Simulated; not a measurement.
# BaCoO3, PBE: a self-consistent calculation at fixed positions

Program: an electronic-structure code (development build), plane waves with its own PAW datasets. The cell is a known structure type with other elements put in, then strained and with its atoms displaced. It was generated, and needn't be a real material.

## Input

Lengths are in Å, energies in eV and positions fractional. Keys for the starting density, mixing and convergence are left out.

```yaml
crystal:
  lattice:
    - [3.886146, -0.012218, -0.02088]
    - [-0.012218, 3.898604, 0.011226]
    - [-0.02088, 0.011226, 3.880157]
  atoms:
    - { symbol: Ba, position: [0.039119, 0.003789, 0.991266] }
    - { symbol: Co, position: [0.492333, 0.472995, 0.524905] }
    - { symbol: O, position: [0.576051, 0.520541, 0.021366] }
    - { symbol: O, position: [0.968537, 0.492733, 0.502937] }
    - { symbol: O, position: [0.475477, 0.994599, 0.480819] }
kpoints:
  mp_grid: { grid: [5, 5, 5], shift: [0.0, 0.5, 0.0] }
magnetization:
  spin_polarized: false
scf:
  occupations: { method: fermi_dirac }
  lower_state_search: "off"
hamiltonian:
  pseudopotentials: { kind: paw }
  xc: pbe
basis:
  ecutwfc: 420
```

## Result

- Free energy: -12777.9098 eV per cell, -2555.5820 eV per atom (its zero depends on the PAW datasets)
- Energy extrapolated to zero smearing: -12777.8032 eV per cell
- Valence electrons: 45
- k-points at the start of the run: 63
- Spin: not polarised

Electrons near each atom are the smooth valence density's integral over a sphere (radii in Å: Ba 1.40, Co 1.39, O 0.95). The spheres may overlap, only waves up to 11 Å⁻¹ are summed, and the values aren't ionic charges.

| Atom | Electrons |
|---|---|
| Ba 1 | 7.51 |
| Co 2 | 17.47 |
| O 3 | 5.60 |
| O 4 | 5.62 |
| O 5 | 5.63 |

Long-wave Fourier components of the smooth valence density, as the integral over the cell of the density times exp(-iG·r), in electrons:

| h k l | d, Å | Re | Im |
|---|---|---|---|
| 0 1 0 | 3.898 | -13.5 | -1.87 |
| 1 0 0 | 3.886 | -13.3 | 0.64 |
| 0 0 1 | 3.880 | -13.6 | 1.24 |
| 1 -1 0 | 2.761 | 10.2 | -4.69 |
| 1 0 -1 | 2.760 | 10.5 | 2.23 |
| 0 1 1 | 2.758 | 10.7 | 0.81 |
| 1 1 0 | 2.744 | 9.55 | -2.39 |
| 0 1 -1 | 2.742 | 9.84 | 4.21 |
| 1 0 1 | 2.731 | 11.0 | 0.98 |
| 1 -1 -1 | 2.262 | 1.48 | -0.97 |
| 1 1 -1 | 2.244 | 1.71 | -4.82 |
| 1 -1 1 | 2.237 | 1.41 | 2.32 |
| 1 1 1 | 2.236 | 0.38 | -1.50 |
| 0 2 0 | 1.949 | 18.1 | 2.80 |

This state isn't known to be the ground state. Spin polarisation was switched off, and a magnetic state may lie much lower.
